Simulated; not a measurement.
# Ge4Se8Sn, a composed functional: a self-consistent calculation at fixed positions

Program: an electronic-structure code (development build), plane waves with its own PAW datasets. The cell is a crystal's, with a point defect. It was generated, and needn't be a real material.

## Input

Lengths are in Å, energies in eV and positions fractional. Keys for the starting density, mixing and convergence are left out.

```yaml
crystal:
  lattice:
    - [0.111369, 6.334267, 5.825791]
    - [4.997452, -3.147001, 2.984278]
    - [4.894686, 3.153936, -2.807346]
  atoms:
    - { symbol: Ge, position: [0.13463, 0.121446, 0.875663] }
    - { symbol: Ge, position: [0.626409, 0.611092, 0.377988] }
    - { symbol: Ge, position: [0.379746, 0.370338, 0.621016] }
    - { symbol: Ge, position: [0.856969, 0.871991, 0.164688] }
    - { symbol: Se, position: [0.118623, 0.008055, 0.226882] }
    - { symbol: Se, position: [0.614238, 0.520404, 0.738203] }
    - { symbol: Se, position: [0.390004, 0.486543, 0.285616] }
    - { symbol: Se, position: [0.900278, 0.996422, 0.768658] }
    - { symbol: Se, position: [0.15046, 0.47889, 0.767505] }
    - { symbol: Se, position: [0.651454, 0.970688, 0.264421] }
    - { symbol: Se, position: [0.353545, 0.011382, 0.757576] }
    - { symbol: Se, position: [0.839024, 0.521364, 0.23647] }
    - { symbol: Sn, position: [0.212347, 0.733151, 0.062661] }
kpoints:
  mp_grid: { grid: [2, 3, 3], shift: [0.0, 0.5, 0.0] }
magnetization:
  spin_polarized: false
scf:
  occupations: { method: fermi_dirac }
  lower_state_search: "off"
hamiltonian:
  pseudopotentials: { kind: paw }
  xc: { exchange: r2scan, correlation: pbe }
basis:
  ecutwfc: 500
```

## Result

- Free energy: -67065.8103 eV per cell, -5158.9085 eV per atom (its zero depends on the PAW datasets)
- Energy extrapolated to zero smearing: -67065.7492 eV per cell
- Valence electrons: 198
- k-points at the start of the run: 10
- Spin: not polarised

Electrons near each atom are the smooth valence density's integral over a sphere (radii in Å: Ge 1.40, Se 1.40, Sn 1.40). The spheres may overlap, only waves up to 11 Å⁻¹ are summed, and the values aren't ionic charges.

| Atom | Electrons |
|---|---|
| Ge 1 | 13.57 |
| Ge 2 | 13.55 |
| Ge 3 | 13.40 |
| Ge 4 | 13.61 |
| Se 5 | 15.34 |
| Se 6 | 15.09 |
| Se 7 | 15.36 |
| Se 8 | 15.03 |
| Se 9 | 15.20 |
| Se 10 | 15.48 |
| Se 11 | 15.32 |
| Se 12 | 15.33 |
| Sn 13 | 12.43 |

Long-wave Fourier components of the smooth valence density, as its integral over the cell times exp(-iG·r), in electrons:

| h k l | d, Å | Re | Im |
|---|---|---|---|
| 1 0 0 | 8.573 | 0.41 | -11.8 |
| 0 1 0 | 6.541 | -1.67 | 13.2 |
| 0 0 1 | 6.376 | 10.0 | -5.94 |
| 1 0 1 | 5.327 | 64.1 | -13.5 |
| 1 -1 0 | 5.321 | 56.0 | -3.47 |
| 1 1 0 | 5.088 | 11.6 | 0.19 |
| 0 1 1 | 4.944 | 57.7 | 9.47 |
| 1 0 -1 | 4.929 | 0.17 | -11.9 |
| 1 1 1 | 4.335 | 10.3 | -4.18 |
| 2 0 0 | 4.287 | -20.8 | -6.04 |
| 0 1 -1 | 4.263 | -5.34 | 8.39 |
| 1 -1 -1 | 4.232 | -12.4 | -3.75 |
| 1 -1 1 | 3.952 | -13.8 | -2.02 |
| 2 0 1 | 3.699 | -11.6 | 2.24 |

This state isn't known to be the ground state.
